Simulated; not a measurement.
# Se8In2Sc3Na, r2SCAN: a self-consistent calculation at fixed positions

Program: an electronic-structure code (development build), plane waves with its own PAW datasets. The cell is a known structure type with other elements put in, at an estimated volume. It was generated, and needn't be a real material.

## Input

Lengths are in Å, energies in eV and positions fractional. Keys for the starting density, mixing and convergence are left out.

```yaml
crystal:
  lattice:
    - [8.018687, 0.0, 0.0]
    - [-4.009344, 6.944388, 0.0]
    - [0.0, 0.0, 6.462746]
  atoms:
    - { symbol: Se, position: [0.33333, 0.66667, 0.76685] }
    - { symbol: Se, position: [0.66667, 0.33333, 0.23315] }
    - { symbol: Se, position: [0.65026, 0.82513, 0.23565] }
    - { symbol: Se, position: [0.17487, 0.82513, 0.23565] }
    - { symbol: Se, position: [0.17487, 0.34974, 0.23565] }
    - { symbol: Se, position: [0.82513, 0.65026, 0.76435] }
    - { symbol: Se, position: [0.82513, 0.17487, 0.76435] }
    - { symbol: Se, position: [0.34974, 0.17487, 0.76435] }
    - { symbol: In, position: [0.33333, 0.66667, 0.39265] }
    - { symbol: In, position: [0.66667, 0.33333, 0.60735] }
    - { symbol: Sc, position: [0.5, 0.0, 0.0] }
    - { symbol: Sc, position: [0.0, 0.5, 0.0] }
    - { symbol: Sc, position: [0.5, 0.5, 0.0] }
    - { symbol: Na, position: [0.0, 0.0, 0.5] }
kpoints:
  mp_grid: { grid: [3, 3, 3], shift: [0.0, 0.0, 0.5] }
magnetization:
  spin_polarized: false
scf:
  occupations: { method: fermi_dirac, width: 0.0558 }
  lower_state_search: "off"
hamiltonian:
  pseudopotentials: { kind: paw }
  xc: r2scan
basis:
  ecutwfc: 500
```

## Result

- Free energy: -62978.4213 eV per cell, -4498.4587 eV per atom (its zero depends on the PAW datasets)
- Energy extrapolated to zero smearing: -62978.4213 eV per cell
- Valence electrons: 196
- k-points at the start of the run: 7
- Spin: not polarised

Electrons near each atom are the smooth valence density's integral over a sphere (radii in Å: Se 1.40, In 1.40, Sc 1.40, Na 1.40). The spheres may overlap, only waves up to 11 Å⁻¹ are summed, and the values aren't ionic charges.

| Atom | Electrons |
|---|---|
| Se 1 | 15.22 |
| Se 2 | 15.22 |
| Se 3 | 15.19 |
| Se 4 | 15.19 |
| Se 5 | 15.19 |
| Se 6 | 15.19 |
| Se 7 | 15.19 |
| Se 8 | 15.19 |
| In 9 | 11.82 |
| In 10 | 11.82 |
| Sc 11 | 9.43 |
| Sc 12 | 9.43 |
| Sc 13 | 9.43 |
| Na 14 | 8.24 |

Long-wave Fourier components of the smooth valence density, as its integral over the cell times exp(-iG·r), in electrons:

| h k l | d, Å | Re | Im |
|---|---|---|---|
| 1 -1 0 | 6.944 | -17.9 | 0.00 |
| 0 1 0 | 6.944 | -17.9 | 0.00 |
| 1 0 0 | 6.944 | -17.9 | 0.00 |
| 0 0 1 | 6.463 | 13.4 | 0.00 |
| 0 1 1 | 4.731 | 4.99 | 0.00 |
| 0 1 -1 | 4.731 | -22.6 | 0.00 |
| 1 0 1 | 4.731 | -22.6 | 0.00 |
| 1 0 -1 | 4.731 | 4.99 | 0.00 |
| 1 -1 1 | 4.731 | 4.99 | 0.00 |
| 1 -1 -1 | 4.731 | -22.6 | 0.00 |
| 2 -1 0 | 4.009 | 18.6 | 0.00 |
| 1 -2 0 | 4.009 | 18.6 | 0.00 |
| 1 1 0 | 4.009 | 18.6 | 0.00 |
| 2 -2 0 | 3.472 | -28.0 | 0.00 |

This state isn't known to be the ground state.
